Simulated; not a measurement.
# DyNi2Ge2, a composed functional: a self-consistent calculation at fixed positions

Program: an electronic-structure code (development build), plane waves with its own PAW datasets. The cell is a known structure type with other elements put in, then strained and with its atoms displaced. It was generated, and needn't be a real material.

## Input

Lengths are in Å, energies in eV and positions fractional. Keys for the starting density, mixing and convergence are left out.

```yaml
crystal:
  lattice:
    - [0.004355, 4.230776, 0.003094]
    - [4.229429, 0.004355, -0.00198]
    - [2.119173, 2.114, -4.92318]
  atoms:
    - { symbol: Dy, position: [0.971365, 0.963582, 0.017516] }
    - { symbol: Ni, position: [0.717864, 0.296753, 0.464703] }
    - { symbol: Ni, position: [0.28113, 0.757257, 0.500722] }
    - { symbol: Ge, position: [0.379437, 0.34432, 0.2639] }
    - { symbol: Ge, position: [0.689869, 0.668441, 0.684312] }
kpoints:
  mp_grid: { grid: [5, 5, 4], shift: [0.5, 0.5, 0.5] }
magnetization:
  spin_polarized: false
scf:
  occupations: { method: gaussian, width: 0.0155 }
  lower_state_search: "off"
hamiltonian:
  pseudopotentials: { kind: paw }
  xc:
    exchange: { pbe: { weight: 1.0, kappa: 0.529, mu: 0.1402 } }
    correlation: pbesol
basis:
  ecutwfc: 420
```

## Result

- Free energy: -30651.3331 eV per cell, -6130.2666 eV per atom (its zero depends on the PAW datasets)
- Energy extrapolated to zero smearing: -30651.3269 eV per cell
- Valence electrons: 84
- k-points at the start of the run: 50
- Spin: not polarised

Electrons near each atom are the smooth valence density's integral over a sphere (radii in Å: Dy 1.40, Ni 1.38, Ge 1.40). The spheres may overlap, only waves up to 11 Å⁻¹ are summed, and the values aren't ionic charges.

| Atom | Electrons |
|---|---|
| Dy 1 | 17.83 |
| Ni 2 | 17.97 |
| Ni 3 | 17.91 |
| Ge 4 | 13.33 |
| Ge 5 | 13.21 |

Long-wave Fourier components of the smooth valence density, as its integral over the cell times exp(-iG·r), in electrons:

| h k l | d, Å | Re | Im |
|---|---|---|---|
| 0 0 1 | 4.924 | -21.4 | -6.24 |
| 1 0 0 | 3.889 | -3.47 | 5.32 |
| 0 1 1 | 3.888 | -0.17 | -0.13 |
| 1 0 1 | 3.885 | 9.46 | 2.89 |
| 0 1 0 | 3.885 | -0.84 | 4.48 |
| 1 1 1 | 2.994 | 4.26 | 3.47 |
| 1 -1 0 | 2.988 | 6.14 | -8.51 |
| 1 0 -1 | 2.595 | 28.4 | -3.18 |
| 0 1 2 | 2.594 | 28.6 | 4.54 |
| 0 1 -1 | 2.592 | 32.8 | -1.27 |
| 1 0 2 | 2.592 | 16.7 | -1.08 |
| 1 1 0 | 2.559 | 27.8 | 2.14 |
| 1 1 2 | 2.558 | 33.4 | 3.22 |
| 1 -1 -1 | 2.556 | 32.1 | 3.50 |

This state isn't known to be the ground state.
